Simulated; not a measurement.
# Na16Ag8Sb8, LDA: a self-consistent calculation at fixed positions

Program: an electronic-structure code (development build), plane waves with its own PAW datasets. The cell is a crystal's, with a point defect. It was generated, and needn't be a real material.

## Input

Lengths are in Å, energies in eV and positions fractional. Keys for the starting density, mixing and convergence are left out.

```yaml
crystal:
  lattice:
    - [8.867467, 7.638436, 0.180601]
    - [4.49396, -3.890029, -0.087238]
    - [-0.003806, -0.259377, -11.424365]
  atoms:
    - { symbol: Na, position: [0.335415, 0.934901, 0.375229] }
    - { symbol: Na, position: [0.352015, 0.917994, 0.881357] }
    - { symbol: Na, position: [0.818511, 0.98176, 0.369229] }
    - { symbol: Na, position: [0.835392, 0.98847, 0.89586] }
    - { symbol: Na, position: [0.155171, 0.054253, 0.132027] }
    - { symbol: Na, position: [0.177042, 0.967411, 0.613739] }
    - { symbol: Na, position: [0.660321, 0.022839, 0.136227] }
    - { symbol: Na, position: [0.655715, 0.995076, 0.639784] }
    - { symbol: Na, position: [0.487673, 0.651106, 0.117528] }
    - { symbol: Na, position: [0.47778, 0.692294, 0.619336] }
    - { symbol: Na, position: [0.992668, 0.653992, 0.108017] }
    - { symbol: Na, position: [0.979091, 0.69363, 0.612941] }
    - { symbol: Na, position: [0.01338, 0.296929, 0.391093] }
    - { symbol: Na, position: [0.997459, 0.333989, 0.850543] }
    - { symbol: Na, position: [0.504207, 0.34732, 0.372575] }
    - { symbol: Na, position: [0.531732, 0.338918, 0.88812] }
    - { symbol: Ag, position: [0.257305, 0.486224, 0.015254] }
    - { symbol: Ag, position: [0.231386, 0.5346, 0.484769] }
    - { symbol: Ag, position: [0.745641, 0.52602, 0.996539] }
    - { symbol: Ag, position: [0.730762, 0.49847, 0.490474] }
    - { symbol: Sb, position: [0.231393, 0.500128, 0.256236] }
    - { symbol: Ag, position: [0.229437, 0.466463, 0.740714] }
    - { symbol: Ag, position: [0.735097, 0.524119, 0.246625] }
    - { symbol: Ag, position: [0.757652, 0.498386, 0.766955] }
    - { symbol: Sb, position: [0.065365, 0.801147, 0.377615] }
    - { symbol: Sb, position: [0.103749, 0.758434, 0.890208] }
    - { symbol: Sb, position: [0.607074, 0.759343, 0.366573] }
    - { symbol: Sb, position: [0.624423, 0.767672, 0.878047] }
    - { symbol: Ag, position: [0.370914, 0.226606, 0.151262] }
    - { symbol: Sb, position: [0.391019, 0.201695, 0.620359] }
    - { symbol: Sb, position: [0.889339, 0.190214, 0.12871] }
    - { symbol: Sb, position: [0.885158, 0.198889, 0.628474] }
kpoints:
  mp_grid: { grid: [2, 3, 2], shift: [0.5, 0.0, 0.5] }
magnetization:
  spin_polarized: false
scf:
  occupations: { method: fermi_dirac }
  lower_state_search: "off"
hamiltonian:
  pseudopotentials: { kind: paw }
  xc: lda
basis:
  ecutwfc: 420
```

## Result

- Free energy: -133823.1472 eV per cell, -4181.9734 eV per atom (its zero depends on the PAW datasets)
- Energy extrapolated to zero smearing: -133823.1243 eV per cell
- Valence electrons: 416
- k-points at the start of the run: 6
- Spin: not polarised

Electrons near each atom are the smooth valence density's integral over a sphere (radii in Å: Na 1.40, Ag 1.40, Sb 1.40). The spheres may overlap, only waves up to 11 Å⁻¹ are summed, and the values aren't ionic charges.

| Atom | Electrons |
|---|---|
| Na 1 | 8.28 |
| Na 2 | 8.24 |
| Na 3 | 8.34 |
| Na 4 | 8.33 |
| Na 5 | 8.29 |
| Na 6 | 8.31 |
| Na 7 | 8.30 |
| Na 8 | 8.29 |
| Na 9 | 8.28 |
| Na 10 | 8.28 |
| Na 11 | 8.32 |
| Na 12 | 8.31 |
| Na 13 | 8.31 |
| Na 14 | 8.32 |
| Na 15 | 8.31 |
| Na 16 | 8.28 |
| Ag 17 | 18.24 |
| Ag 18 | 18.19 |
| Ag 19 | 18.40 |
| Ag 20 | 18.24 |
| Sb 21 | 13.31 |
| Ag 22 | 18.04 |
| Ag 23 | 18.22 |
| Ag 24 | 18.22 |
| Sb 25 | 13.28 |
| Sb 26 | 13.23 |
| Sb 27 | 13.51 |
| Sb 28 | 13.57 |
| Ag 29 | 18.28 |
| Sb 30 | 13.18 |
| Sb 31 | 13.20 |
| Sb 32 | 13.21 |

Long-wave Fourier components of the smooth valence density, as the integral over the cell of the density times exp(-iG·r), in electrons:

| h k l | d, Å | Re | Im |
|---|---|---|---|
| 1 0 0 | 11.573 | 0.88 | 6.61 |
| 0 0 1 | 11.415 | 2.33 | -7.70 |
| 1 0 -1 | 8.274 | 1.30 | -1.08 |
| 1 0 1 | 7.988 | -5.39 | 10.6 |
| 0 1 0 | 5.878 | -76.1 | 7.94 |
| 2 0 0 | 5.787 | -74.4 | -7.32 |
| 0 0 2 | 5.708 | 4.43 | 0.82 |
| 1 1 0 | 5.581 | -4.77 | -2.21 |
| 0 1 1 | 5.300 | -9.73 | -6.72 |
| 2 0 -1 | 5.236 | -6.88 | 6.98 |
| 1 0 -2 | 5.192 | 18.9 | -7.94 |
| 0 1 -1 | 5.155 | -3.76 | -1.73 |
| 2 0 1 | 5.090 | -6.37 | 3.27 |
| 1 0 2 | 5.049 | -13.2 | -1.23 |

This state isn't known to be the ground state.
